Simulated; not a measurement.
# S2C3Er2, r2SCAN: a self-consistent calculation at fixed positions

Program: an electronic-structure code (development build), plane waves with its own PAW datasets. The cell is a known structure type with other elements put in, then strained and with its atoms displaced. It was generated, and needn't be a real material.

## Input

Lengths are in Å, energies in eV and positions fractional. Keys for the starting density, mixing and convergence are left out.

```yaml
crystal:
  lattice:
    - [0.004747, 3.395937, -0.022574]
    - [5.941926, -1.689677, 0.003811]
    - [2.111022, 0.038773, -5.418767]
  atoms:
    - { symbol: S, position: [0.149956, 0.311111, 0.687427] }
    - { symbol: S, position: [0.796008, 0.670566, 0.342761] }
    - { symbol: C, position: [0.973347, 0.029002, 0.966624] }
    - { symbol: Er, position: [0.378979, 0.772399, 0.846943] }
    - { symbol: Er, position: [0.618492, 0.202556, 0.159004] }
    - { symbol: C, position: [0.744321, 0.458149, 0.772739] }
    - { symbol: C, position: [0.211732, 0.478178, 0.275563] }
kpoints:
  mp_grid: { grid: [6, 3, 4], shift: [0.5, 0.0, 0.0] }
magnetization:
  spin_polarized: false
scf:
  occupations: { method: gaussian, width: 0.2801 }
  lower_state_search: standard
hamiltonian:
  pseudopotentials: { kind: paw }
  xc: r2scan
basis:
  ecutwfc: 500
```

## Result

- Free energy: -26754.1613 eV per cell, -3822.0230 eV per atom (its zero depends on the PAW datasets)
- Energy extrapolated to zero smearing: -26753.7486 eV per cell
- Valence electrons: 68
- k-points at the start of the run: 36
- Spin: not polarised

Electrons near each atom are the smooth valence density's integral over a sphere (radii in Å: S 1.32, C 1.06, Er 1.40). The spheres may overlap, only waves up to 11 Å⁻¹ are summed, and the values aren't ionic charges.

| Atom | Electrons |
|---|---|
| S 1 | 5.61 |
| S 2 | 5.22 |
| C 3 | 3.79 |
| Er 4 | 20.05 |
| Er 5 | 20.23 |
| C 6 | 3.69 |
| C 7 | 3.52 |

Long-wave Fourier components of the smooth valence density, as its integral over the cell times exp(-iG·r), in electrons:

| h k l | d, Å | Re | Im |
|---|---|---|---|
| 0 1 0 | 5.536 | 0.98 | -1.55 |
| 0 0 1 | 5.416 | 20.3 | 0.71 |
| 0 1 1 | 4.855 | -12.7 | -1.76 |
| 0 1 -1 | 3.315 | 27.6 | 1.15 |
| 1 -1 0 | 3.248 | -20.0 | 3.06 |
| 1 0 0 | 3.244 | -16.6 | 0.90 |
| 1 0 1 | 2.942 | 4.98 | 1.06 |
| 0 2 1 | 2.936 | -24.2 | -3.83 |
| 1 -1 -1 | 2.909 | -0.23 | 0.33 |
| 0 1 2 | 2.882 | -23.7 | -0.78 |
| 0 2 0 | 2.768 | -21.5 | -3.36 |
| 0 0 2 | 2.708 | -14.5 | 3.00 |
| 1 -1 1 | 2.677 | -23.2 | 2.37 |
| 1 0 -1 | 2.647 | -23.9 | -0.61 |

This state isn't known to be the ground state.
